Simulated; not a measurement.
# In3Ho3Pt3, a composed functional: a self-consistent calculation at fixed positions

Program: an electronic-structure code (development build), plane waves with its own PAW datasets. The cell is a known structure type with other elements put in, at an estimated volume. It was generated, and needn't be a real material.

## Input

Lengths are in Å, energies in eV and positions fractional. Keys for the starting density, mixing and convergence are left out.

```yaml
crystal:
  lattice:
    - [3.80563833, 6.59155651, 0.0]
    - [-3.80563833, 6.59155651, 0.0]
    - [0.0, 0.0, 3.86588652]
  atoms:
    - { symbol: In, position: [0.245, 0.755, 0.0] }
    - { symbol: In, position: [0.755, 0.0, 0.0] }
    - { symbol: In, position: [0.0, 0.245, 0.0] }
    - { symbol: Ho, position: [0.585, 0.415, 0.5] }
    - { symbol: Ho, position: [0.415, 0.0, 0.5] }
    - { symbol: Ho, position: [0.0, 0.585, 0.5] }
    - { symbol: Pt, position: [0.3333, 0.3334, 0.0] }
    - { symbol: Pt, position: [0.6667, 0.6666, 0.0] }
    - { symbol: Pt, position: [0.0, 0.0, 0.5] }
kpoints:
  mp_grid: { grid: [3, 3, 5], shift: [0.0, 0.0, 0.0] }
magnetization:
  spin_polarized: false
scf:
  occupations: { method: gaussian, width: 0.0286 }
  lower_state_search: "off"
hamiltonian:
  pseudopotentials: { kind: paw }
  xc:
    exchange: { pbe: { weight: 1.0, kappa: 1.292, mu: 0.2098 } }
    correlation: { pbe: { weight: 1.0, beta: 0.0882 } }
basis:
  ecutwfc: 420
```

## Result

- Free energy: -88193.5900 eV per cell, -9799.2878 eV per atom (its zero depends on the PAW datasets)
- Energy extrapolated to zero smearing: -88193.5495 eV per cell
- Valence electrons: 156
- k-points at the start of the run: 12
- Spin: not polarised

Electrons near each atom are the smooth valence density's integral over a sphere (radii in Å: In 1.40, Ho 1.40, Pt 1.40). The spheres may overlap, only waves up to 11 Å⁻¹ are summed, and the values aren't ionic charges.

| Atom | Electrons |
|---|---|
| In 1 | 11.61 |
| In 2 | 11.61 |
| In 3 | 11.61 |
| Ho 4 | 18.97 |
| Ho 5 | 18.97 |
| Ho 6 | 18.97 |
| Pt 7 | 16.99 |
| Pt 8 | 16.99 |
| Pt 9 | 17.18 |

Long-wave Fourier components of the smooth valence density, as its integral over the cell times exp(-iG·r), in electrons:

| h k l | d, Å | Re | Im |
|---|---|---|---|
| 0 1 0 | 6.592 | -1.48 | 0.00 |
| 1 0 0 | 6.592 | -1.47 | 0.00 |
| 1 1 0 | 6.592 | -1.47 | 0.00 |
| 0 0 1 | 3.866 | -6.53 | 0.00 |
| 1 -1 0 | 3.806 | 11.4 | -12.1 |
| 1 2 0 | 3.806 | 11.4 | -12.1 |
| 2 1 0 | 3.806 | 11.4 | 12.1 |
| 0 1 1 | 3.335 | -4.68 | 0.00 |
| 0 1 -1 | 3.335 | -4.68 | 0.00 |
| 1 0 1 | 3.335 | -4.67 | 0.00 |
| 1 0 -1 | 3.335 | -4.67 | 0.00 |
| 1 1 1 | 3.335 | -4.67 | 0.00 |
| 1 1 -1 | 3.335 | -4.67 | 0.00 |
| 0 2 0 | 3.296 | 20.2 | 0.00 |

This state isn't known to be the ground state.
